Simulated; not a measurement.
# LiBa2OsO6, a composed functional: a self-consistent calculation at fixed positions

Program: an electronic-structure code (development build), plane waves with its own PAW datasets. The cell is strained, with displaced atoms. It was generated, and needn't be a real material.

## Input

Lengths are in Å, energies in eV and positions fractional. Keys for the starting density, mixing and convergence are left out.

```yaml
crystal:
  lattice:
    - [0.132589, 4.104647, 4.030045]
    - [4.149118, 0.141556, 4.021078]
    - [4.211276, 4.157838, 0.079398]
  atoms:
    - { symbol: Li, position: [0.480172, 0.506888, 0.5241] }
    - { symbol: Ba, position: [0.24613, 0.252501, 0.249457] }
    - { symbol: Ba, position: [0.753733, 0.727631, 0.758188] }
    - { symbol: Os, position: [0.026152, 0.006237, 0.997177] }
    - { symbol: O, position: [0.780595, 0.239415, 0.208966] }
    - { symbol: O, position: [0.207958, 0.773088, 0.233848] }
    - { symbol: O, position: [0.242915, 0.765568, 0.769705] }
    - { symbol: O, position: [0.766321, 0.227203, 0.756419] }
    - { symbol: O, position: [0.220584, 0.240982, 0.768144] }
    - { symbol: O, position: [0.76542, 0.753491, 0.244271] }
kpoints:
  mp_grid: { grid: [4, 4, 4], shift: [0.0, 0.0, 0.0] }
magnetization:
  spin_polarized: false
scf:
  occupations: { method: fermi_dirac, width: 0.0123 }
  lower_state_search: "off"
hamiltonian:
  pseudopotentials: { kind: paw }
  xc:
    exchange: { pbe: { weight: 1.0, kappa: 1.171, mu: 0.1715 } }
    correlation: pbesol
basis:
  ecutwfc: 420
```

## Result

- Free energy: -26766.7006 eV per cell, -2676.6701 eV per atom (its zero depends on the PAW datasets)
- Energy extrapolated to zero smearing: -26766.6986 eV per cell
- Valence electrons: 75
- k-points at the start of the run: 36
- Spin: not polarised

Electrons near each atom are the smooth valence density's integral over a sphere (radii in Å: Li 1.40, Ba 1.40, Os 1.40, O 0.95). The spheres may overlap, only waves up to 11 Å⁻¹ are summed, and the values aren't ionic charges.

| Atom | Electrons |
|---|---|
| Li 1 | 3.07 |
| Ba 2 | 7.40 |
| Ba 3 | 7.41 |
| Os 4 | 16.71 |
| O 5 | 5.74 |
| O 6 | 5.86 |
| O 7 | 5.69 |
| O 8 | 5.63 |
| O 9 | 5.86 |
| O 10 | 5.63 |

Long-wave Fourier components of the smooth valence density, as its integral over the cell times exp(-iG·r), in electrons:

| h k l | d, Å | Re | Im |
|---|---|---|---|
| 1 1 1 | 4.814 | 14.0 | -1.65 |
| 0 0 1 | 4.689 | 13.7 | 0.71 |
| 1 0 0 | 4.612 | 14.5 | -1.86 |
| 0 1 0 | 4.597 | 11.5 | -0.39 |
| 0 1 1 | 4.110 | 13.3 | -1.50 |
| 1 0 1 | 4.056 | 13.3 | -2.58 |
| 1 1 0 | 3.985 | 12.9 | -3.45 |
| 1 1 2 | 2.958 | 8.86 | -3.53 |
| 1 2 1 | 2.885 | 7.83 | -0.52 |
| 2 1 1 | 2.873 | 8.01 | -5.58 |
| 1 0 -1 | 2.837 | 8.01 | 0.03 |
| 1 -1 0 | 2.821 | 7.97 | -1.05 |
| 0 1 -1 | 2.813 | 7.59 | -0.68 |
| 1 2 2 | 2.518 | 2.63 | -1.13 |

This state isn't known to be the ground state.
